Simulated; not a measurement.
# MgO, LDA: a self-consistent calculation at fixed positions

Program: an electronic-structure code (development build), plane waves with its own PAW datasets. The cell matches entry 1000053 of the Crystallography Open Database, at 1.200 times its volume per atom.

## Input

Lengths are in Å, energies in eV and positions fractional. Keys for the starting density, mixing and convergence are left out.

```yaml
crystal:
  lattice:
    - [0.0, 2.240833, 2.240833]
    - [2.240833, 0.0, 2.240833]
    - [2.240833, 2.240833, 0.0]
  atoms:
    - { symbol: Mg, position: [0.0, 0.0, 0.0] }
    - { symbol: O, position: [0.5, 0.5, 0.5] }
kpoints:
  mp_grid: { grid: [7, 7, 7], shift: [0.0, 0.0, 0.0] }
magnetization:
  spin_polarized: false
scf:
  occupations: { method: fermi_dirac }
  lower_state_search: "off"
hamiltonian:
  pseudopotentials: { kind: paw }
  xc: lda
basis:
  ecutwfc: 420
```

## Result

- Free energy: -2459.6504 eV per cell, -1229.8252 eV per atom (its zero depends on the PAW datasets)
- Energy extrapolated to zero smearing: -2459.6504 eV per cell
- Valence electrons: 16
- k-points at the start of the run: 20
- Spin: not polarised

Electrons near each atom are the smooth valence density's integral over a sphere (radii in Å: Mg 1.40, O 0.95). The spheres may overlap, only waves up to 11 Å⁻¹ are summed, and the values aren't ionic charges.

| Atom | Electrons |
|---|---|
| Mg 1 | 9.23 |
| O 2 | 5.64 |

Long-wave Fourier components of the smooth valence density, as its integral over the cell times exp(-iG·r), in electrons:

| h k l | d, Å | Re | Im |
|---|---|---|---|
| 0 0 1 | 2.587 | 2.58 | 0.00 |
| 0 1 0 | 2.587 | 2.58 | 0.00 |
| 1 0 0 | 2.587 | 2.58 | 0.00 |
| 1 1 1 | 2.587 | 2.58 | 0.00 |
| 0 1 1 | 2.241 | 9.65 | 0.00 |
| 1 0 1 | 2.241 | 9.65 | 0.00 |
| 1 1 0 | 2.241 | 9.65 | 0.00 |
| 1 2 1 | 1.585 | 6.78 | 0.00 |
| 2 1 1 | 1.585 | 6.78 | 0.00 |
| 0 1 -1 | 1.585 | 6.78 | 0.00 |
| 1 0 -1 | 1.585 | 6.78 | 0.00 |
| 1 1 2 | 1.585 | 6.78 | 0.00 |
| 1 -1 0 | 1.585 | 6.78 | 0.00 |
| 0 1 2 | 1.351 | 2.73 | 0.00 |

This state isn't known to be the ground state.
